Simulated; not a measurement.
# Pr4Te2P4O2, a composed functional: a self-consistent calculation at fixed positions

Program: an electronic-structure code (development build), plane waves with its own PAW datasets. The cell is a known structure type with other elements put in, at an estimated volume. It was generated, and needn't be a real material.

## Input

Lengths are in Å, energies in eV and positions fractional. Keys for the starting density, mixing and convergence are left out.

```yaml
crystal:
  lattice:
    - [0.0, 4.408005, 0.0]
    - [7.838632, -2.204003, 0.0]
    - [-1.062501, 2.204003, -7.828091]
  atoms:
    - { symbol: Pr, position: [0.13209, 0.95247, 0.68829] }
    - { symbol: Pr, position: [0.86791, 0.04753, 0.31171] }
    - { symbol: Pr, position: [0.17322, 0.61468, 0.26824] }
    - { symbol: Pr, position: [0.82678, 0.38532, 0.73176] }
    - { symbol: Te, position: [0.4117, 0.69816, 0.87476] }
    - { symbol: Te, position: [0.5883, 0.30184, 0.12524] }
    - { symbol: P, position: [0.1487, 0.2689, 0.9715] }
    - { symbol: P, position: [0.8513, 0.7311, 0.0285] }
    - { symbol: P, position: [0.5495, 0.646, 0.547] }
    - { symbol: P, position: [0.4505, 0.354, 0.453] }
    - { symbol: O, position: [0.277, 0.9241, 0.3701] }
    - { symbol: O, position: [0.723, 0.0759, 0.6299] }
kpoints:
  mp_grid: { grid: [4, 3, 3], shift: [0.0, 0.5, 0.5] }
magnetization:
  spin_polarized: false
scf:
  occupations: { method: fermi_dirac }
  lower_state_search: "off"
hamiltonian:
  pseudopotentials: { kind: paw }
  xc: { exchange: { rpbe: 0.64, b88: 0.36 }, correlation: pbe }
basis:
  ecutwfc: 420
```

## Result

- Free energy: -45969.5776 eV per cell, -3830.7981 eV per atom (its zero depends on the PAW datasets)
- Energy extrapolated to zero smearing: -45968.7174 eV per cell
- Valence electrons: 116
- k-points at the start of the run: 19
- Spin: not polarised

Electrons near each atom are the smooth valence density's integral over a sphere (radii in Å: Pr 1.40, Te 1.40, P 1.39, O 0.95). The spheres may overlap, only waves up to 11 Å⁻¹ are summed, and the values aren't ionic charges.

| Atom | Electrons |
|---|---|
| Pr 1 | 10.34 |
| Pr 2 | 10.34 |
| Pr 3 | 10.40 |
| Pr 4 | 10.40 |
| Te 5 | 14.28 |
| Te 6 | 14.28 |
| P 7 | 4.60 |
| P 8 | 4.60 |
| P 9 | 4.54 |
| P 10 | 4.54 |
| O 11 | 5.60 |
| O 12 | 5.60 |

Long-wave Fourier components of the smooth valence density, as its integral over the cell times exp(-iG·r), in electrons:

| h k l | d, Å | Re | Im |
|---|---|---|---|
| 0 0 1 | 7.828 | 1.90 | 0.00 |
| 0 1 0 | 7.767 | -0.75 | 0.00 |
| 0 1 -1 | 5.927 | -7.84 | 0.00 |
| 0 1 1 | 5.177 | -21.3 | 0.00 |
| 1 0 0 | 4.132 | -5.60 | 0.00 |
| 1 -1 1 | 4.132 | -5.60 | 0.00 |
| 1 0 1 | 4.056 | -10.4 | 0.00 |
| 1 -1 0 | 4.056 | -10.4 | 0.00 |
| 0 0 2 | 3.914 | -16.5 | 0.00 |
| 0 2 0 | 3.884 | -4.49 | 0.00 |
| 0 1 -2 | 3.701 | 17.5 | 0.00 |
| 0 2 -1 | 3.682 | -19.4 | 0.00 |
| 1 0 -1 | 3.352 | -6.98 | 0.00 |
| 1 -1 2 | 3.352 | -6.98 | 0.00 |

This state isn't known to be the ground state.
